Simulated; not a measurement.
# O6W2, PBE0: a self-consistent calculation at fixed positions

Program: an electronic-structure code (development build), plane waves with its own PAW datasets. The cell is strained, with displaced atoms. It was generated, and needn't be a real material.

## Input

Lengths are in Å, energies in eV and positions fractional. Keys for the starting density, mixing and convergence are left out.

```yaml
crystal:
  lattice:
    - [5.55243412, 0.05254217, 0.0612447]
    - [0.05254217, 5.60892163, 0.03931924]
    - [0.04126689, 0.02649344, 3.70010009]
  atoms:
    - { symbol: O, position: [0.25020185, 0.24898056, 0.47558004] }
    - { symbol: O, position: [0.74972415, 0.75587468, 0.52108931] }
    - { symbol: W, position: [0.24873026, 0.24661222, 0.92842961] }
    - { symbol: W, position: [0.75136468, 0.74418308, 0.06556245] }
    - { symbol: O, position: [0.00212008, 0.99627366, 0.00264973] }
    - { symbol: O, position: [0.4943987, 0.99804627, 0.99968765] }
    - { symbol: O, position: [0.49691109, 0.50600825, 0.00319977] }
    - { symbol: O, position: [0.99793175, 0.50092261, 0.99357255] }
kpoints:
  mp_grid: { grid: [2, 2, 4], shift: [0, 0, 0] }
magnetization:
  spin_polarized: false
scf:
  occupations: { method: cold, width: 0.0304 }
hamiltonian:
  pseudopotentials: { kind: paw }
  xc: pbe0
basis:
  ecutwfc: 420
```

## Result

The hybrid ran on the mesh above. Its free energy and density were then corrected to a 3×3×5 mesh, by adding the change that a PBE run showed between the two meshes.

- Free energy: -24170.3828 eV per cell, -3021.2979 eV per atom (its zero depends on the PAW datasets)
- Valence electrons: 64
- k-points at the start of the run: 12
- Spin: not polarised

Electrons near each atom are the smooth valence density's integral over a sphere (radii in Å: O 0.95, W 1.40). The spheres may overlap, only waves up to 11 Å⁻¹ are summed, and the values aren't ionic charges.

| Atom | Electrons |
|---|---|
| O 1 | 5.98 |
| O 2 | 5.97 |
| W 3 | 13.36 |
| W 4 | 13.37 |
| O 5 | 5.73 |
| O 6 | 5.75 |
| O 7 | 5.71 |
| O 8 | 5.77 |

Long-wave Fourier components of the smooth valence density, as its integral over the cell times exp(-iG·r), in electrons:

| h k l | d, Å | Re | Im |
|---|---|---|---|
| 0 1 0 | 5.608 | 0.09 | 0.45 |
| 1 0 0 | 5.551 | 0.15 | -0.30 |
| 1 1 0 | 3.982 | -28.0 | -0.70 |
| 1 -1 0 | 3.909 | 27.8 | -0.49 |
| 0 0 1 | 3.699 | 25.6 | 0.22 |
| 1 0 1 | 3.110 | 4.96 | 0.04 |
| 0 1 1 | 3.108 | 4.55 | 0.49 |
| 0 1 -1 | 3.068 | -5.07 | 0.41 |
| 1 0 -1 | 3.047 | -4.62 | -0.34 |
| 0 2 0 | 2.804 | -4.32 | -0.61 |
| 2 0 0 | 2.775 | -4.28 | 0.47 |
| 1 1 1 | 2.745 | -3.06 | -1.20 |
| 1 -1 1 | 2.695 | 2.81 | -0.77 |
| 1 -1 -1 | 2.679 | 2.96 | -0.37 |

This state isn't known to be the ground state.
